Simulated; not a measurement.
# Ru2AlNb, HSE06: a self-consistent calculation at fixed positions

Program: an electronic-structure code (development build), plane waves with its own PAW datasets. The cell is strained, with displaced atoms. It was generated, and needn't be a real material.

## Input

Lengths are in Å, energies in eV and positions fractional. Keys for the starting density, mixing and convergence are left out.

```yaml
crystal:
  lattice:
    - [0.063851, 3.001408, 3.034693]
    - [3.040516, 0.007104, 3.091441]
    - [3.029253, 3.046892, 0.018367]
  atoms:
    - { symbol: Ru, position: [0.274685, 0.274774, 0.212888], spin: 2.0 }
    - { symbol: Ru, position: [0.767749, 0.736965, 0.775586], spin: 2.0 }
    - { symbol: Al, position: [0.987731, 0.962382, 0.980406], spin: 0.0 }
    - { symbol: Nb, position: [0.444525, 0.539796, 0.499078], spin: 1.0 }
kpoints:
  mp_grid: { grid: [3, 3, 3], shift: [0, 0, 0] }
magnetization:
  spin_polarized: true
scf:
  occupations: { method: fermi_dirac }
hamiltonian:
  pseudopotentials: { kind: paw }
  xc: hse06
basis:
  ecutwfc: 420
```

## Result

The hybrid ran on the mesh above. Its free energy and density were then corrected to a 5×5×5 mesh, by adding the change that a PBE run showed between the two meshes.

- Free energy: -16854.9690 eV per cell, -4213.7422 eV per atom (its zero depends on the PAW datasets)
- Valence electrons: 48
- k-points at the start of the run: 14
- Spin: collinear, with every site's spin moment under 0.01 μB

Electrons near each atom are the smooth valence density's integral over a sphere (radii in Å: Ru 1.40, Al 1.40, Nb 1.40). The spheres may overlap, only waves up to 11 Å⁻¹ are summed, and the values aren't ionic charges.

| Atom | Electrons |
|---|---|
| Ru 1 | 15.63 |
| Ru 2 | 15.71 |
| Al 3 | 2.89 |
| Nb 4 | 11.83 |

Long-wave Fourier components of the smooth valence density, as the integral over the cell of the density times exp(-iG·r), in electrons:

| h k l | d, Å | Re | Im |
|---|---|---|---|
| 1 1 1 | 3.528 | -8.30 | -0.24 |
| 0 1 0 | 3.516 | -9.39 | 2.31 |
| 0 0 1 | 3.499 | -2.62 | 0.24 |
| 1 0 0 | 3.430 | -6.86 | -2.53 |
| 1 1 0 | 3.053 | -11.8 | 4.27 |
| 1 0 1 | 3.020 | -12.2 | 4.42 |
| 0 1 1 | 3.002 | -12.3 | -1.42 |
| 1 2 1 | 2.168 | 17.0 | -2.88 |
| 0 1 -1 | 2.161 | 16.3 | -1.98 |
| 1 1 2 | 2.148 | 16.4 | -0.79 |
| 2 1 1 | 2.133 | 15.9 | -1.62 |
| 1 0 -1 | 2.114 | 15.8 | -0.72 |
| 1 -1 0 | 2.111 | 15.7 | 1.08 |
| 1 2 0 | 1.853 | -0.77 | -0.17 |

This state isn't known to be the ground state.
